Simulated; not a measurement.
# S2Ir2, r2SCAN: a self-consistent calculation at fixed positions

Program: an electronic-structure code (development build), plane waves with its own PAW datasets. The cell is a known structure type with other elements put in, then strained and with its atoms displaced. It was generated, and needn't be a real material.

## Input

Lengths are in Å, energies in eV and positions fractional. Keys for the starting density, mixing and convergence are left out.

```yaml
crystal:
  lattice:
    - [1.62202, 2.951247, 0.02744]
    - [-1.848076, 3.081761, 0.007303]
    - [0.03051, 0.03039, 5.235835]
  atoms:
    - { symbol: S, position: [0.345042, 0.309171, 0.256888] }
    - { symbol: S, position: [0.693853, 0.655252, 0.748286] }
    - { symbol: Ir, position: [0.006101, 0.984658, 0.989789] }
    - { symbol: Ir, position: [0.997334, 0.004126, 0.495558] }
kpoints:
  mp_grid: { grid: [6, 6, 4], shift: [0.5, 0.5, 0.5] }
magnetization:
  spin_polarized: false
scf:
  occupations: { method: fermi_dirac }
  lower_state_search: "off"
hamiltonian:
  pseudopotentials: { kind: paw }
  xc: r2scan
basis:
  ecutwfc: 500
```

## Result

- Free energy: -25707.9240 eV per cell, -6426.9810 eV per atom (its zero depends on the PAW datasets)
- Energy extrapolated to zero smearing: -25707.8979 eV per cell
- Valence electrons: 46
- k-points at the start of the run: 72
- Spin: not polarised

Electrons near each atom are the smooth valence density's integral over a sphere (radii in Å: S 1.32, Ir 1.40). The spheres may overlap, only waves up to 11 Å⁻¹ are summed, and the values aren't ionic charges.

| Atom | Electrons |
|---|---|
| S 1 | 5.95 |
| S 2 | 5.96 |
| Ir 3 | 16.50 |
| Ir 4 | 16.57 |

Long-wave Fourier components of the smooth valence density, as its integral over the cell times exp(-iG·r), in electrons:

| h k l | d, Å | Re | Im |
|---|---|---|---|
| 0 0 1 | 5.235 | -0.26 | 0.51 |
| 0 1 0 | 3.104 | 18.1 | 0.43 |
| 1 1 0 | 3.010 | 17.1 | 0.53 |
| 1 0 0 | 2.909 | 17.1 | 0.08 |
| 0 1 -1 | 2.675 | 3.67 | 1.24 |
| 0 1 1 | 2.664 | -3.65 | 1.07 |
| 1 1 1 | 2.623 | 3.22 | 0.82 |
| 0 0 2 | 2.618 | 13.4 | 1.75 |
| 1 1 -1 | 2.596 | -3.08 | 0.25 |
| 1 0 1 | 2.560 | -3.24 | 0.29 |
| 1 0 -1 | 2.525 | 3.20 | -1.11 |
| 0 1 -2 | 2.006 | 12.2 | -0.58 |
| 0 1 2 | 1.996 | 12.1 | 1.51 |
| 1 1 2 | 1.987 | 12.0 | 1.30 |

This state isn't known to be the ground state.
